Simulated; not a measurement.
# Mn2S2, PBE: a self-consistent calculation at fixed positions

Program: an electronic-structure code (development build), plane waves with its own PAW datasets. The cell is a known structure type with other elements put in, at an estimated volume. It was generated, and needn't be a real material.

## Input

Lengths are in Å, energies in eV and positions fractional. Keys for the starting density, mixing and convergence are left out.

```yaml
crystal:
  lattice:
    - [5.16374997, 2.58187499, 2.58187499]
    - [2.58187499, 5.16374997, 2.58187499]
    - [2.58187499, 2.58187499, 5.16374997]
  atoms:
    - { symbol: Mn, position: [0.0, 0.0, 0.0], spin: 5.0 }
    - { symbol: Mn, position: [0.5, 0.5, 0.5], spin: -5.0 }
    - { symbol: S, position: [0.25, 0.25, 0.25] }
    - { symbol: S, position: [0.75, 0.75, 0.75] }
kpoints:
  mp_grid: { grid: [6, 6, 6], shift: [0.5, 0.5, 0.5] }
magnetization:
  spin_polarized: true
scf:
  occupations: { method: fermi_dirac }
hamiltonian:
  pseudopotentials: { kind: paw }
  xc: pbe
basis:
  ecutwfc: 420
```

## Result

- Free energy: -9603.9454 eV per cell, -2400.9863 eV per atom (its zero depends on the PAW datasets)
- Energy extrapolated to zero smearing: -9603.9442 eV per cell
- Valence electrons: 42
- k-points at the start of the run: 28
- Spin: collinear
- Total spin moment of the cell: about 0.0 μB

Electrons near each atom are the smooth valence density's integral over a sphere (radii in Å: Mn 1.40, S 1.32). The spheres may overlap, only waves up to 11 Å⁻¹ are summed, and the values aren't ionic charges. The spin moments are the program's own, from other spheres that don't overlap.

| Atom | Electrons | Spin moment, μB |
|---|---|---|
| Mn 1 | 13.99 | 4.12 |
| Mn 2 | 13.99 | -4.12 |
| S 3 | 5.45 | 0.00 |
| S 4 | 5.45 | 0.00 |

Long-wave Fourier components of the smooth valence density, as its integral over the cell times exp(-iG·r), in electrons:

| h k l | d, Å | Re | Im |
|---|---|---|---|
| 2 2 2 | 2.981 | 15.3 | 0.00 |
| 1 0 1 | 2.981 | 15.3 | 0.00 |
| 0 1 1 | 2.981 | 15.3 | 0.00 |
| 1 1 0 | 2.981 | 15.3 | 0.00 |
| 1 2 1 | 2.582 | 22.6 | 0.00 |
| 2 1 1 | 2.582 | 22.6 | 0.00 |
| 1 1 2 | 2.582 | 22.6 | 0.00 |
| 2 3 3 | 1.826 | 14.7 | 0.00 |
| 3 2 3 | 1.826 | 14.7 | 0.00 |
| 3 3 2 | 1.826 | 14.7 | 0.00 |
| 0 1 -1 | 1.826 | 14.7 | 0.00 |
| 1 0 -1 | 1.826 | 14.7 | 0.00 |
| 1 -1 0 | 1.826 | 14.7 | 0.00 |
| 3 3 4 | 1.557 | 11.2 | 0.00 |

This state isn't known to be the ground state.
